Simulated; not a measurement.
# Ba7F16, PBE: a self-consistent calculation at fixed positions

Program: an electronic-structure code (development build), plane waves with its own PAW datasets. The cell is a crystal's, with a point defect. It was generated, and needn't be a real material.

## Input

Lengths are in Å, energies in eV and positions fractional. Keys for the starting density, mixing and convergence are left out.

```yaml
crystal:
  lattice:
    - [0.0, 6.1410086, 6.1410086]
    - [6.1410086, 0.0, 6.1410086]
    - [6.1410086, 6.1410086, 0.0]
  atoms:
    - { symbol: Ba, position: [0.0, 0.0, 0.5] }
    - { symbol: Ba, position: [0.0, 0.5, 0.0] }
    - { symbol: Ba, position: [0.0, 0.5, 0.5] }
    - { symbol: Ba, position: [0.5, 0.0, 0.0] }
    - { symbol: Ba, position: [0.5, 0.0, 0.5] }
    - { symbol: Ba, position: [0.5, 0.5, 0.0] }
    - { symbol: Ba, position: [0.5, 0.5, 0.5] }
    - { symbol: F, position: [0.125, 0.125, 0.125], spin: 0.25 }
    - { symbol: F, position: [0.125, 0.125, 0.625], spin: 0.25 }
    - { symbol: F, position: [0.125, 0.625, 0.125], spin: 0.25 }
    - { symbol: F, position: [0.125, 0.625, 0.625] }
    - { symbol: F, position: [0.625, 0.125, 0.125], spin: 0.25 }
    - { symbol: F, position: [0.625, 0.125, 0.625] }
    - { symbol: F, position: [0.625, 0.625, 0.125] }
    - { symbol: F, position: [0.625, 0.625, 0.625] }
    - { symbol: F, position: [0.375, 0.375, 0.375] }
    - { symbol: F, position: [0.375, 0.375, 0.875] }
    - { symbol: F, position: [0.375, 0.875, 0.375] }
    - { symbol: F, position: [0.375, 0.875, 0.875], spin: 0.25 }
    - { symbol: F, position: [0.875, 0.375, 0.375] }
    - { symbol: F, position: [0.875, 0.375, 0.875], spin: 0.25 }
    - { symbol: F, position: [0.875, 0.875, 0.375], spin: 0.25 }
    - { symbol: F, position: [0.875, 0.875, 0.875], spin: 0.25 }
kpoints:
  mp_grid: { grid: [3, 3, 3], shift: [0.0, 0.0, 0.0] }
magnetization:
  spin_polarized: true
scf:
  occupations: { method: fermi_dirac }
hamiltonian:
  pseudopotentials: { kind: paw }
  xc: pbe
basis:
  ecutwfc: 420
```

## Result

- Free energy: -54616.2174 eV per cell, -2374.6181 eV per atom (its zero depends on the PAW datasets)
- Energy extrapolated to zero smearing: -54615.9415 eV per cell
- Valence electrons: 182
- k-points at the start of the run: 4
- Spin: collinear
- Total spin moment of the cell: about 1.7 μB

Electrons near each atom are the smooth valence density's integral over a sphere (radii in Å: Ba 1.40, F 0.96). The spheres may overlap, only waves up to 11 Å⁻¹ are summed, and the values aren't ionic charges. The spin moments are the program's own, from other spheres that don't overlap.

| Atom | Electrons | Spin moment, μB |
|---|---|---|
| Ba 1 | 7.38 | 0.01 |
| Ba 2 | 7.38 | 0.01 |
| Ba 3 | 7.38 | 0.01 |
| Ba 4 | 7.38 | 0.01 |
| Ba 5 | 7.38 | 0.01 |
| Ba 6 | 7.38 | 0.01 |
| Ba 7 | 7.39 | 0.00 |
| F 8 | 6.61 | 0.19 |
| F 9 | 6.61 | 0.19 |
| F 10 | 6.61 | 0.19 |
| F 11 | 6.70 | 0.01 |
| F 12 | 6.61 | 0.19 |
| F 13 | 6.70 | 0.01 |
| F 14 | 6.70 | 0.01 |
| F 15 | 6.70 | 0.01 |
| F 16 | 6.70 | 0.01 |
| F 17 | 6.70 | 0.01 |
| F 18 | 6.70 | 0.01 |
| F 19 | 6.61 | 0.19 |
| F 20 | 6.70 | 0.01 |
| F 21 | 6.61 | 0.19 |
| F 22 | 6.61 | 0.19 |
| F 23 | 6.61 | 0.19 |

Long-wave Fourier components of the smooth valence density, as its integral over the cell times exp(-iG·r), in electrons:

| h k l | d, Å | Re | Im |
|---|---|---|---|
| 0 0 1 | 7.091 | -7.77 | 0.00 |
| 0 1 0 | 7.091 | -7.77 | 0.00 |
| 1 0 0 | 7.091 | -7.77 | 0.00 |
| 1 1 1 | 7.091 | -7.77 | 0.00 |
| 0 1 1 | 6.141 | -7.17 | 0.00 |
| 1 0 1 | 6.141 | -7.17 | 0.00 |
| 1 1 0 | 6.141 | -7.17 | 0.00 |
| 1 -1 0 | 4.342 | -5.62 | 0.00 |
| 0 1 -1 | 4.342 | -5.62 | 0.00 |
| 1 0 -1 | 4.342 | -5.62 | 0.00 |
| 1 1 2 | 4.342 | -5.62 | 0.00 |
| 1 2 1 | 4.342 | -5.62 | 0.00 |
| 2 1 1 | 4.342 | -5.62 | 0.00 |
| 1 -1 1 | 3.703 | -4.60 | 0.00 |

This state isn't known to be the ground state.
